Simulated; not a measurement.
# OH2, PBE: a self-consistent calculation at fixed positions

Program: an electronic-structure code (development build), plane waves with its own PAW datasets. The system is an isolated atom, molecule or cluster in a periodic box.

## Input

Lengths are in Å, energies in eV and positions fractional. Keys for the starting density, mixing and convergence are left out.

```yaml
crystal:
  lattice:
    - [11.48908, 0.0, 0.0]
    - [0.0, 11.445418, 0.0]
    - [0.0, 0.0, 11.460714]
  atoms:
    - { symbol: O, position: [0.510739308, 0.474959832, 0.541342023] }
    - { symbol: H, position: [0.542474422, 0.459270924, 0.458657977] }
    - { symbol: H, position: [0.457525578, 0.540729076, 0.528250812] }
kpoints:
  mp_grid: { grid: [1, 1, 1], shift: [0.0, 0.0, 0.0] }
magnetization:
  spin_polarized: false
scf:
  occupations: { method: fixed }
  lower_state_search: "off"
hamiltonian:
  pseudopotentials: { kind: paw }
  xc: pbe
basis:
  ecutwfc: 420
```

## Result

- Free energy: -599.1401 eV per cell, -199.7134 eV per atom (its zero depends on the PAW datasets)
- Valence electrons: 8
- k-points at the start of the run: 1
- Spin: not polarised

Electrons near each atom are the smooth valence density's integral over a sphere (radii in Å: O 0.95, H 0.66). The spheres may overlap, only waves up to 11 Å⁻¹ are summed, and the values aren't ionic charges.

| Atom | Electrons |
|---|---|
| O 1 | 5.88 |
| H 2 | 0.90 |
| H 3 | 1.02 |

Long-wave Fourier components of the smooth valence density, as its integral over the cell times exp(-iG·r), in electrons:

| h k l | d, Å | Re | Im |
|---|---|---|---|
| 1 0 0 | 11.489 | -7.72 | 0.43 |
| 0 0 1 | 11.461 | -7.54 | 1.59 |
| 0 1 0 | 11.445 | -7.65 | -1.01 |
| 1 0 1 | 8.114 | 7.22 | -1.95 |
| 1 0 -1 | 8.114 | 7.33 | 1.14 |
| 1 1 0 | 8.108 | 7.51 | 0.56 |
| 1 -1 0 | 8.108 | 7.27 | -1.40 |
| 0 1 1 | 8.098 | 7.41 | -0.59 |
| 0 1 -1 | 8.098 | 7.03 | 2.48 |
| 1 1 1 | 6.619 | -7.21 | 0.97 |
| 1 1 -1 | 6.619 | -6.95 | -2.02 |
| 1 -1 1 | 6.619 | -6.62 | 2.79 |
| 1 -1 -1 | 6.619 | -7.09 | -0.17 |
| 2 0 0 | 5.745 | 6.94 | -0.80 |

This state isn't known to be the ground state.
